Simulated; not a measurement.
# Si4Zn4Ba2, a composed functional: a self-consistent calculation at fixed positions

Program: an electronic-structure code (development build), plane waves with its own PAW datasets. The cell is a known structure type with other elements put in, at an estimated volume. It was generated, and needn't be a real material.

## Input

Lengths are in Å, energies in eV and positions fractional. Keys for the starting density, mixing and convergence are left out.

```yaml
crystal:
  lattice:
    - [4.444137, 0.0, 0.0]
    - [0.0, 4.444137, 0.0]
    - [0.0, 0.0, 10.73605]
  atoms:
    - { symbol: Si, position: [0.0, 0.5, 0.866] }
    - { symbol: Si, position: [0.5, 0.0, 0.134] }
    - { symbol: Zn, position: [0.0, 0.5, 0.614] }
    - { symbol: Zn, position: [0.5, 0.0, 0.386] }
    - { symbol: Ba, position: [0.0, 0.5, 0.248] }
    - { symbol: Ba, position: [0.5, 0.0, 0.752] }
    - { symbol: Si, position: [0.0, 0.0, 0.5] }
    - { symbol: Si, position: [0.5, 0.5, 0.5] }
    - { symbol: Zn, position: [0.0, 0.0, 0.0] }
    - { symbol: Zn, position: [0.5, 0.5, 0.0] }
kpoints:
  mp_grid: { grid: [4, 4, 2], shift: [0.5, 0.5, 0.5] }
magnetization:
  spin_polarized: false
scf:
  occupations: { method: methfessel_paxton, width: 0.0117 }
  lower_state_search: "off"
hamiltonian:
  pseudopotentials: { kind: paw }
  xc: { exchange: r2scan, correlation: pbesol }
basis:
  ecutwfc: 500
```

## Result

- Free energy: -27839.6907 eV per cell, -2783.9691 eV per atom (its zero depends on the PAW datasets)
- Energy extrapolated to zero smearing: -27839.6908 eV per cell
- Valence electrons: 84
- k-points at the start of the run: 3
- Spin: not polarised

Electrons near each atom are the smooth valence density's integral over a sphere (radii in Å: Si 1.40, Zn 1.40, Ba 1.40). The spheres may overlap, only waves up to 11 Å⁻¹ are summed, and the values aren't ionic charges.

| Atom | Electrons |
|---|---|
| Si 1 | 3.26 |
| Si 2 | 3.26 |
| Zn 3 | 11.41 |
| Zn 4 | 11.41 |
| Ba 5 | 7.40 |
| Ba 6 | 7.40 |
| Si 7 | 3.23 |
| Si 8 | 3.23 |
| Zn 9 | 11.25 |
| Zn 10 | 11.25 |

Long-wave Fourier components of the smooth valence density, as the integral over the cell of the density times exp(-iG·r), in electrons:

| h k l | d, Å | Re | Im |
|---|---|---|---|
| 0 0 1 | 10.736 | 3.57 | 0.00 |
| 0 0 2 | 5.368 | 15.0 | 0.00 |
| 0 1 1 | 4.106 | 0.00 | -5.33 |
| 0 1 -1 | 4.106 | 0.00 | 5.33 |
| 1 0 1 | 4.106 | 0.00 | 5.33 |
| 1 0 -1 | 4.106 | 0.00 | -5.33 |
| 0 0 3 | 3.579 | 22.3 | 0.00 |
| 0 1 2 | 3.423 | 0.00 | 15.1 |
| 0 1 -2 | 3.423 | 0.00 | -15.1 |
| 1 0 2 | 3.423 | 0.00 | -15.1 |
| 1 0 -2 | 3.423 | 0.00 | 15.1 |
| 1 1 0 | 3.143 | -7.21 | 0.00 |
| 1 -1 0 | 3.143 | -7.21 | 0.00 |
| 1 1 1 | 3.016 | 26.0 | 0.00 |

This state isn't known to be the ground state.
